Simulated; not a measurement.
# C4O4, r2SCANh: a self-consistent calculation at fixed positions

Program: an electronic-structure code (development build), plane waves with its own PAW datasets. The cell is strained, with displaced atoms. It was generated, and needn't be a real material.

## Input

Lengths are in Å, energies in eV and positions fractional. Keys for the starting density, mixing and convergence are left out.

```yaml
crystal:
  lattice:
    - [5.60345474, 0.0414741, 0.01997172]
    - [0.0414741, 5.67328068, 0.03033004]
    - [0.01997172, 0.03033004, 5.72253859]
  atoms:
    - { symbol: C, position: [0.95547326, 0.96082261, 0.96275797] }
    - { symbol: C, position: [0.54755562, 0.04724811, 0.45673922] }
    - { symbol: C, position: [0.45328405, 0.53338625, 0.03140662] }
    - { symbol: C, position: [0.04900744, 0.47608, 0.52529109] }
    - { symbol: O, position: [0.06169649, 0.06664694, 0.07365973] }
    - { symbol: O, position: [0.44662818, 0.93069359, 0.57432078] }
    - { symbol: O, position: [0.56198232, 0.43892683, 0.92999625] }
    - { symbol: O, position: [0.9263647, 0.57404256, 0.42815318] }
kpoints:
  mp_grid: { grid: [2, 2, 2], shift: [0, 0, 0] }
magnetization:
  spin_polarized: false
scf:
  occupations: { method: fermi_dirac }
hamiltonian:
  pseudopotentials: { kind: paw }
  xc: r2scanh
basis:
  ecutwfc: 500
```

## Result

The hybrid ran on the mesh above. Its free energy and density were then corrected to a 3×3×3 mesh, by adding the change that an r2SCAN run showed between the two meshes.

- Free energy: -3270.3884 eV per cell, -408.7985 eV per atom (its zero depends on the PAW datasets)
- Valence electrons: 40
- k-points at the start of the run: 8
- Spin: not polarised

Electrons near each atom are the smooth valence density's integral over a sphere (radii in Å: C 1.06, O 0.95). The spheres may overlap, only waves up to 11 Å⁻¹ are summed, and the values aren't ionic charges.

| Atom | Electrons |
|---|---|
| C 1 | 5.10 |
| C 2 | 4.92 |
| C 3 | 5.58 |
| C 4 | 5.29 |
| O 5 | 6.15 |
| O 6 | 6.08 |
| O 7 | 6.31 |
| O 8 | 6.21 |

Long-wave Fourier components of the smooth valence density, as its integral over the cell times exp(-iG·r), in electrons:

| h k l | d, Å | Re | Im |
|---|---|---|---|
| 0 0 1 | 5.722 | 0.06 | -0.29 |
| 0 1 0 | 5.673 | -0.20 | 0.54 |
| 1 0 0 | 5.603 | -0.28 | 0.53 |
| 0 1 1 | 4.050 | -0.32 | -4.80 |
| 1 0 1 | 4.017 | 0.11 | -6.16 |
| 1 1 0 | 4.016 | 0.04 | -3.29 |
| 0 1 -1 | 4.007 | 0.29 | -4.80 |
| 1 0 -1 | 3.990 | -0.03 | 5.15 |
| 1 -1 0 | 3.957 | 0.58 | -3.93 |
| 1 1 1 | 3.307 | 22.7 | 0.63 |
| 1 1 -1 | 3.268 | 22.4 | -1.47 |
| 1 -1 -1 | 3.259 | 22.5 | 1.22 |
| 1 -1 1 | 3.251 | 21.8 | -0.64 |
| 0 0 2 | 2.861 | 17.7 | 0.34 |

This state isn't known to be the ground state.
